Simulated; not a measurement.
# Ta3B4, a composed functional: a self-consistent calculation at fixed positions

Program: an electronic-structure code (development build), plane waves with its own PAW datasets. The cell is a known structure type with other elements put in, at an estimated volume, with no exact symmetry. It was generated, and needn't be a real material.

## Input

Lengths are in Å, energies in eV and positions fractional. Keys for the starting density, mixing and convergence are left out.

```yaml
crystal:
  lattice:
    - [-0.02866868, -0.03547063, 3.1198535]
    - [3.32230357, 0.0400612, -0.03013457]
    - [1.76072255, 7.06918573, -1.65432069]
  atoms:
    - { symbol: Ta, position: [0.50964, 0.027027, 5.9e-05] }
    - { symbol: B, position: [0.356902, 0.640017, 0.742112] }
    - { symbol: B, position: [0.639692, 0.373875, 0.258848] }
    - { symbol: Ta, position: [0.150178, 0.814277, 0.352925] }
    - { symbol: Ta, position: [0.80642, 0.172899, 0.652058] }
    - { symbol: B, position: [0.962892, 0.537708, 0.900353] }
    - { symbol: B, position: [0.067671, 0.448719, 0.107955] }
kpoints:
  mp_grid: { grid: [6, 6, 3], shift: [0.5, 0.5, 0.0] }
magnetization:
  spin_polarized: false
scf:
  occupations: { method: fermi_dirac }
  lower_state_search: "off"
hamiltonian:
  pseudopotentials: { kind: paw }
  xc: { exchange: r2scan, correlation: pbe }
basis:
  ecutwfc: 500
```

## Result

- Free energy: -30457.2967 eV per cell, -4351.0424 eV per atom (its zero depends on the PAW datasets)
- Energy extrapolated to zero smearing: -30457.2589 eV per cell
- Valence electrons: 51
- k-points at the start of the run: 54
- Spin: not polarised

Electrons near each atom are the smooth valence density's integral over a sphere (radii in Å: Ta 1.40, B 1.15). The spheres may overlap, only waves up to 11 Å⁻¹ are summed, and the values aren't ionic charges.

| Atom | Electrons |
|---|---|
| Ta 1 | 11.74 |
| B 2 | 3.22 |
| B 3 | 3.24 |
| Ta 4 | 11.45 |
| Ta 5 | 11.45 |
| B 6 | 3.78 |
| B 7 | 3.77 |

Long-wave Fourier components of the smooth valence density, as the integral over the cell of the density times exp(-iG·r), in electrons:

| h k l | d, Å | Re | Im |
|---|---|---|---|
| 0 0 1 | 7.029 | 1.80 | 0.10 |
| 0 0 2 | 3.514 | 0.51 | 0.12 |
| 0 1 1 | 3.250 | 8.83 | -1.03 |
| 0 1 0 | 3.215 | 8.09 | -1.03 |
| 1 0 -1 | 3.059 | -0.31 | 1.08 |
| 1 0 0 | 3.031 | 0.56 | 0.99 |
| 0 1 2 | 2.741 | -5.34 | -1.23 |
| 0 1 -1 | 2.680 | -5.18 | -1.83 |
| 1 0 -2 | 2.623 | -13.2 | -1.54 |
| 1 0 1 | 2.570 | -12.7 | -1.11 |
| 0 0 3 | 2.343 | 13.1 | -0.36 |
| 1 -1 -1 | 2.294 | 4.21 | 0.80 |
| 1 1 0 | 2.254 | 4.05 | 2.54 |
| 1 -1 -2 | 2.202 | -10.1 | -0.94 |

This state isn't known to be the ground state.
